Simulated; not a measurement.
# Hf4Si4Pd4, a composed functional: a self-consistent calculation at fixed positions

Program: an electronic-structure code (development build), plane waves with its own PAW datasets. The cell is a slab in vacuum. It was generated, and needn't be a real material.

## Input

Lengths are in Å, energies in eV and positions fractional. Keys for the starting density, mixing and convergence are left out.

```yaml
crystal:
  lattice:
    - [7.539388, 0.0, 0.0]
    - [0.208589, 6.520325, 0.0]
    - [0.0, 0.0, 19.02594473]
  atoms:
    - { symbol: Hf, position: [0.218102, 0.986266, 0.44735927], spin: 0.11 }
    - { symbol: Hf, position: [0.689851, 0.476693, 0.55324163], spin: 0.11 }
    - { symbol: Hf, position: [0.333723, 0.528091, 0.44675837], spin: 0.11 }
    - { symbol: Hf, position: [0.837731, 0.004238, 0.53999117], spin: 0.11 }
    - { symbol: Si, position: [0.6407, 0.725772, 0.44757146], spin: 0.11 }
    - { symbol: Si, position: [0.136814, 0.739194, 0.55165195], spin: 0.11 }
    - { symbol: Si, position: [0.888785, 0.24632, 0.45638134], spin: 0.11 }
    - { symbol: Si, position: [0.375065, 0.257646, 0.55176653], spin: 0.11 }
    - { symbol: Pd, position: [0.56316, 0.156918, 0.45054967], spin: 0.11 }
    - { symbol: Pd, position: [0.033876, 0.309197, 0.55007755], spin: 0.11 }
    - { symbol: Pd, position: [0.90989, 0.633173, 0.45682607], spin: 0.11 }
    - { symbol: Pd, position: [0.448982, 0.868671, 0.54220976], spin: 0.11 }
kpoints:
  mp_grid: { grid: [3, 3, 1], shift: [0.0, 0.5, 0.0] }
magnetization:
  spin_polarized: true
scf:
  occupations: { method: fermi_dirac, width: 0.0749 }
  lower_state_search: "off"
hamiltonian:
  pseudopotentials: { kind: paw }
  xc: { exchange: { rpw86: 0.65, rpbe: 0.35 }, correlation: pbe }
efield:
  axis: 3
  dipole_correction: true
  amplitude: -0.205
basis:
  ecutwfc: 420
```

## Result

- Free energy: -93681.3474 eV per cell, -7806.7789 eV per atom (its zero depends on the PAW datasets)
- Valence electrons: 192
- Spin: collinear
- Total spin moment of the cell: about 0.5 μB

Electrons near each atom are the smooth valence density's integral over a sphere (radii in Å: Hf 1.40, Si 1.40, Pd 1.40). The spheres may overlap, only waves up to 11 Å⁻¹ are summed, and the values aren't ionic charges. The spin moments are the program's own, from other spheres that don't overlap.

| Atom | Electrons | Spin moment, μB |
|---|---|---|
| Hf 1 | 23.88 | 0.08 |
| Hf 2 | 23.92 | 0.02 |
| Hf 3 | 23.87 | 0.07 |
| Hf 4 | 24.15 | 0.01 |
| Si 5 | 3.85 | 0.00 |
| Si 6 | 3.32 | 0.01 |
| Si 7 | 4.05 | 0.00 |
| Si 8 | 3.38 | 0.00 |
| Pd 9 | 17.40 | 0.00 |
| Pd 10 | 17.61 | 0.00 |
| Pd 11 | 17.60 | -0.01 |
| Pd 12 | 17.46 | 0.00 |

Long-wave Fourier components of the smooth valence density, as its integral over the cell times exp(-iG·r), in electrons:

| h k l | d, Å | Re | Im |
|---|---|---|---|
| 0 0 1 | 19.026 | -180 | -1.73 |
| 0 0 2 | 9.513 | 149 | 2.99 |
| 1 0 0 | 7.535 | -4.10 | 4.99 |
| 1 0 1 | 7.006 | -13.1 | -0.85 |
| 1 0 -1 | 7.006 | 20.2 | -9.60 |
| 0 1 0 | 6.520 | 3.07 | -2.63 |
| 0 0 3 | 6.342 | -104 | -3.39 |
| 0 1 1 | 6.168 | 0.61 | 1.79 |
| 0 1 -1 | 6.168 | -7.59 | 2.70 |
| 1 0 2 | 5.907 | 28.8 | -2.10 |
| 1 0 -2 | 5.907 | -33.1 | 13.8 |
| 0 1 2 | 5.378 | -2.81 | -0.70 |
| 0 1 -2 | 5.378 | 12.0 | -1.65 |
| 1 1 0 | 5.011 | 11.4 | -12.6 |

This state isn't known to be the ground state.
